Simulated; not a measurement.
# Pt3H8K4, r2SCAN: a self-consistent calculation at fixed positions

Program: an electronic-structure code (development build), plane waves with its own PAW datasets. The cell is a crystal's, with a point defect. It was generated, and needn't be a real material.

## Input

Lengths are in Å, energies in eV and positions fractional. Keys for the starting density, mixing and convergence are left out.

```yaml
crystal:
  lattice:
    - [5.694037, 0.085057, 0.11129]
    - [0.085057, 5.648977, 0.102553]
    - [0.161193, 0.148538, 7.785236]
  atoms:
    - { symbol: Pt, position: [0.992736, 0.997025, 0.013963] }
    - { symbol: Pt, position: [0.485418, 0.507531, 0.481053] }
    - { symbol: H, position: [0.203541, 0.199092, 0.974361] }
    - { symbol: H, position: [0.290506, 0.676267, 0.52108] }
    - { symbol: H, position: [0.815289, 0.802249, 0.994681] }
    - { symbol: H, position: [0.707834, 0.306802, 0.508162] }
    - { symbol: H, position: [0.984278, 0.986634, 0.168562] }
    - { symbol: H, position: [0.506771, 0.511746, 0.672079] }
    - { symbol: H, position: [0.517758, 0.489533, 0.306793] }
    - { symbol: H, position: [0.017432, 0.991392, 0.813457] }
    - { symbol: K, position: [0.008375, 0.466988, 0.238144] }
    - { symbol: K, position: [0.995754, 0.476128, 0.748238] }
    - { symbol: K, position: [0.505213, 0.003445, 0.269282] }
    - { symbol: K, position: [0.509385, 0.017712, 0.756777] }
    - { symbol: Pt, position: [0.326033, 0.359511, 0.028636] }
kpoints:
  mp_grid: { grid: [3, 3, 3], shift: [0.5, 0.5, 0.0] }
magnetization:
  spin_polarized: false
scf:
  occupations: { method: fermi_dirac }
  lower_state_search: "off"
hamiltonian:
  pseudopotentials: { kind: paw }
  xc: r2scan
total_charge: 2
basis:
  ecutwfc: 500
```

## Result

- Free energy: -43913.7461 eV per cell, -2927.5831 eV per atom (its zero depends on the PAW datasets)
- Energy extrapolated to zero smearing: -43913.6377 eV per cell
- Valence electrons: 96
- k-points at the start of the run: 14
- Spin: not polarised

Electrons near each atom are the smooth valence density's integral over a sphere (radii in Å: Pt 1.40, H 0.66, K 1.40). The spheres may overlap, only waves up to 11 Å⁻¹ are summed, and the values aren't ionic charges.

| Atom | Electrons |
|---|---|
| Pt 1 | 17.80 |
| Pt 2 | 17.72 |
| H 3 | 1.25 |
| H 4 | 0.81 |
| H 5 | 0.74 |
| H 6 | 0.66 |
| H 7 | 1.32 |
| H 8 | 0.77 |
| H 9 | 0.94 |
| H 10 | 0.74 |
| K 11 | 7.97 |
| K 12 | 7.83 |
| K 13 | 7.85 |
| K 14 | 7.82 |
| Pt 15 | 17.24 |

Long-wave Fourier components of the smooth valence density, as its integral over the cell times exp(-iG·r), in electrons:

| h k l | d, Å | Re | Im |
|---|---|---|---|
| 0 0 1 | 7.777 | 16.2 | -5.94 |
| 1 0 0 | 5.689 | -6.78 | -13.9 |
| 0 1 0 | 5.644 | -9.62 | -14.4 |
| 1 0 1 | 4.680 | 23.1 | -9.10 |
| 0 1 1 | 4.649 | 19.8 | -9.37 |
| 1 0 -1 | 4.508 | 27.9 | -12.3 |
| 0 1 -1 | 4.491 | 22.9 | -13.3 |
| 1 1 0 | 4.066 | 0.34 | 13.6 |
| 1 -1 0 | 3.950 | 18.4 | 6.73 |
| 0 0 2 | 3.888 | 14.8 | -3.12 |
| 1 1 1 | 3.686 | -5.74 | 10.5 |
| 1 1 -1 | 3.525 | -9.37 | 13.2 |
| 1 -1 1 | 3.525 | 16.5 | -3.74 |
| 1 -1 -1 | 3.519 | 13.1 | 5.96 |

This state isn't known to be the ground state.
